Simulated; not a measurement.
# Ru, r2SCAN: a self-consistent calculation at fixed positions

Program: an electronic-structure code (development build), plane waves with its own PAW datasets. The system is an isolated atom, molecule or cluster in a periodic box.

## Input

Lengths are in Å, energies in eV and positions fractional. Keys for the starting density, mixing and convergence are left out.

```yaml
crystal:
  lattice:
    - [9.449547, 0.0, 0.0]
    - [0.0, 9.449547, 0.0]
    - [0.0, 0.0, 9.449547]
  atoms:
    - { symbol: Ru, position: [0.5, 0.5, 0.5], spin: 4.0 }
kpoints:
  mp_grid: { grid: [1, 1, 1], shift: [0.0, 0.0, 0.0] }
magnetization:
  spin_polarized: true
scf:
  occupations: { method: fermi_dirac, width: 0.0943 }
hamiltonian:
  pseudopotentials: { kind: paw }
  xc: r2scan
basis:
  ecutwfc: 500
```

## Result

- Free energy: -5884.4170 eV per cell, -5884.4170 eV per atom (its zero depends on the PAW datasets)
- Energy extrapolated to zero smearing: -5884.4168 eV per cell
- Valence electrons: 16
- k-points at the start of the run: 1
- Spin: collinear
- Total spin moment of the cell: about 4.0 μB

Electrons near each atom are the smooth valence density's integral over a sphere (radii in Å: Ru 1.40). The spheres may overlap, only waves up to 11 Å⁻¹ are summed, and the values aren't ionic charges. The spin moments are the program's own, from other spheres that don't overlap.

| Atom | Electrons | Spin moment, μB |
|---|---|---|
| Ru 1 | 14.48 | 4.00 |

Long-wave Fourier components of the smooth valence density, as its integral over the cell times exp(-iG·r), in electrons:

| h k l | d, Å | Re | Im |
|---|---|---|---|
| 0 0 1 | 9.450 | -15.1 | 0.00 |
| 0 1 0 | 9.450 | -15.1 | 0.00 |
| 1 0 0 | 9.450 | -15.1 | 0.00 |
| 0 1 1 | 6.682 | 14.2 | 0.00 |
| 0 1 -1 | 6.682 | 14.2 | 0.00 |
| 1 0 1 | 6.682 | 14.2 | 0.00 |
| 1 0 -1 | 6.682 | 14.2 | 0.00 |
| 1 1 0 | 6.682 | 14.2 | 0.00 |
| 1 -1 0 | 6.682 | 14.2 | 0.00 |
| 1 1 1 | 5.456 | -13.5 | 0.00 |
| 1 1 -1 | 5.456 | -13.5 | 0.00 |
| 1 -1 1 | 5.456 | -13.5 | 0.00 |
| 1 -1 -1 | 5.456 | -13.5 | 0.00 |
| 0 0 2 | 4.725 | 12.8 | 0.00 |

This state isn't known to be the ground state.
